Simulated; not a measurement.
# I6Cs2Pt, a composed functional: a self-consistent calculation at fixed positions

Program: an electronic-structure code (development build), plane waves with its own PAW datasets. The cell is strained, with displaced atoms. It was generated, and needn't be a real material.

## Input

Lengths are in Å, energies in eV and positions fractional. Keys for the starting density, mixing and convergence are left out.

```yaml
crystal:
  lattice:
    - [-0.006268, 5.586797, 5.593954]
    - [5.565591, -0.004326, 5.592012]
    - [5.563111, 5.582375, -0.001846]
  atoms:
    - { symbol: I, position: [0.232464, 0.257213, 0.754101] }
    - { symbol: I, position: [0.765516, 0.771317, 0.246597] }
    - { symbol: I, position: [0.765108, 0.238286, 0.2299] }
    - { symbol: I, position: [0.261464, 0.761822, 0.743108] }
    - { symbol: I, position: [0.24142, 0.772331, 0.228944] }
    - { symbol: I, position: [0.761866, 0.221199, 0.777636] }
    - { symbol: Cs, position: [0.244482, 0.257327, 0.246551] }
    - { symbol: Cs, position: [0.757925, 0.731034, 0.773015] }
    - { symbol: Pt, position: [0.025622, 0.986528, 0.999735] }
kpoints:
  mp_grid: { grid: [2, 2, 2], shift: [0, 0, 0] }
magnetization:
  spin_polarized: false
scf:
  occupations: { method: fermi_dirac, width: 0.1299 }
hamiltonian:
  pseudopotentials: { kind: paw }
  xc: { preset: r2scan0, exx: 0.114 }
basis:
  ecutwfc: 500
```

## Result

The hybrid ran on the mesh above. Its free energy and density were then corrected to a 3×3×3 mesh, by adding the change that an r2SCAN run showed between the two meshes.

- Free energy: -69084.1055 eV per cell, -7676.0117 eV per atom (its zero depends on the PAW datasets)
- Valence electrons: 138
- k-points at the start of the run: 8
- Spin: not polarised

Electrons near each atom are the smooth valence density's integral over a sphere (radii in Å: I 1.40, Cs 1.40, Pt 1.40). The spheres may overlap, only waves up to 11 Å⁻¹ are summed, and the values aren't ionic charges.

| Atom | Electrons |
|---|---|
| I 1 | 15.12 |
| I 2 | 15.12 |
| I 3 | 15.11 |
| I 4 | 15.12 |
| I 5 | 15.20 |
| I 6 | 15.12 |
| Cs 7 | 6.70 |
| Cs 8 | 6.69 |
| Pt 9 | 17.07 |

Long-wave Fourier components of the smooth valence density, as the integral over the cell of the density times exp(-iG·r), in electrons:

| h k l | d, Å | Re | Im |
|---|---|---|---|
| 1 0 0 | 6.451 | 21.7 | -2.54 |
| 0 1 0 | 6.448 | 23.1 | 1.24 |
| 0 0 1 | 6.444 | 23.6 | 0.00 |
| 1 1 1 | 6.441 | 23.8 | -1.47 |
| 1 1 0 | 5.594 | 31.4 | -1.28 |
| 1 0 1 | 5.587 | 31.8 | -0.56 |
| 0 1 1 | 5.567 | 31.4 | -3.40 |
| 2 1 1 | 3.953 | -2.26 | -3.06 |
| 0 1 -1 | 3.953 | -1.51 | 1.10 |
| 1 0 -1 | 3.947 | -2.26 | 2.52 |
| 1 -1 0 | 3.947 | -2.40 | 1.49 |
| 1 2 1 | 3.945 | -1.57 | 4.64 |
| 1 1 2 | 3.941 | -2.04 | -5.28 |
| 2 1 0 | 3.373 | 4.25 | -2.22 |

This state isn't known to be the ground state.
